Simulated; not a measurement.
# CrRb2F5Te, r2SCAN: a self-consistent calculation at fixed positions

Program: an electronic-structure code (development build), plane waves with its own PAW datasets. The cell is a crystal's, with a point defect. It was generated, and needn't be a real material.

## Input

Lengths are in Å, energies in eV and positions fractional. Keys for the starting density, mixing and convergence are left out.

```yaml
crystal:
  lattice:
    - [0.036279, 4.477348, 4.462833]
    - [4.494376, 0.028701, 4.470411]
    - [4.504056, 4.494606, 0.019022]
  atoms:
    - { symbol: Cr, position: [0.014758, 0.987052, 0.985498] }
    - { symbol: Rb, position: [0.264215, 0.261657, 0.245796] }
    - { symbol: Rb, position: [0.745415, 0.744731, 0.770551] }
    - { symbol: F, position: [0.784937, 0.198756, 0.213101] }
    - { symbol: F, position: [0.19927, 0.809057, 0.189201] }
    - { symbol: F, position: [0.189967, 0.789178, 0.823634] }
    - { symbol: F, position: [0.788483, 0.215148, 0.789343] }
    - { symbol: F, position: [0.182541, 0.214698, 0.81441] }
    - { symbol: Te, position: [0.750826, 0.758775, 0.234948] }
kpoints:
  mp_grid: { grid: [4, 4, 4], shift: [0.0, 0.5, 0.5] }
magnetization:
  spin_polarized: false
scf:
  occupations: { method: gaussian, width: 0.0804 }
  lower_state_search: "off"
hamiltonian:
  pseudopotentials: { kind: paw }
  xc: r2scan
basis:
  ecutwfc: 500
```

## Result

- Free energy: -20985.5947 eV per cell, -2331.7327 eV per atom (its zero depends on the PAW datasets)
- Energy extrapolated to zero smearing: -20985.5683 eV per cell
- Valence electrons: 83
- k-points at the start of the run: 32
- Spin: not polarised

Electrons near each atom are the smooth valence density's integral over a sphere (radii in Å: Cr 1.40, Rb 1.40, F 0.96, Te 1.40). The spheres may overlap, only waves up to 11 Å⁻¹ are summed, and the values aren't ionic charges.

| Atom | Electrons |
|---|---|
| Cr 1 | 16.19 |
| Rb 2 | 7.48 |
| Rb 3 | 7.48 |
| F 4 | 6.72 |
| F 5 | 6.78 |
| F 6 | 6.87 |
| F 7 | 6.73 |
| F 8 | 6.76 |
| Te 9 | 14.44 |

Long-wave Fourier components of the smooth valence density, as its integral over the cell times exp(-iG·r), in electrons:

| h k l | d, Å | Re | Im |
|---|---|---|---|
| 1 1 1 | 5.194 | 21.4 | 7.72 |
| 0 0 1 | 5.164 | 24.9 | -6.39 |
| 0 1 0 | 5.149 | 20.5 | 7.37 |
| 1 0 0 | 5.138 | 21.0 | 6.72 |
| 0 1 1 | 4.481 | 20.1 | 2.72 |
| 1 0 1 | 4.471 | 20.0 | 0.62 |
| 1 1 0 | 4.457 | 7.11 | -1.52 |
| 1 1 2 | 3.182 | 15.7 | 0.68 |
| 1 2 1 | 3.169 | 5.27 | -2.65 |
| 2 1 1 | 3.161 | 5.74 | -4.66 |
| 0 1 -1 | 3.153 | 5.85 | 1.52 |
| 1 0 -1 | 3.151 | 6.98 | -6.61 |
| 1 -1 0 | 3.149 | 14.7 | -1.52 |
| 1 2 2 | 2.713 | 2.72 | 6.37 |

This state isn't known to be the ground state.
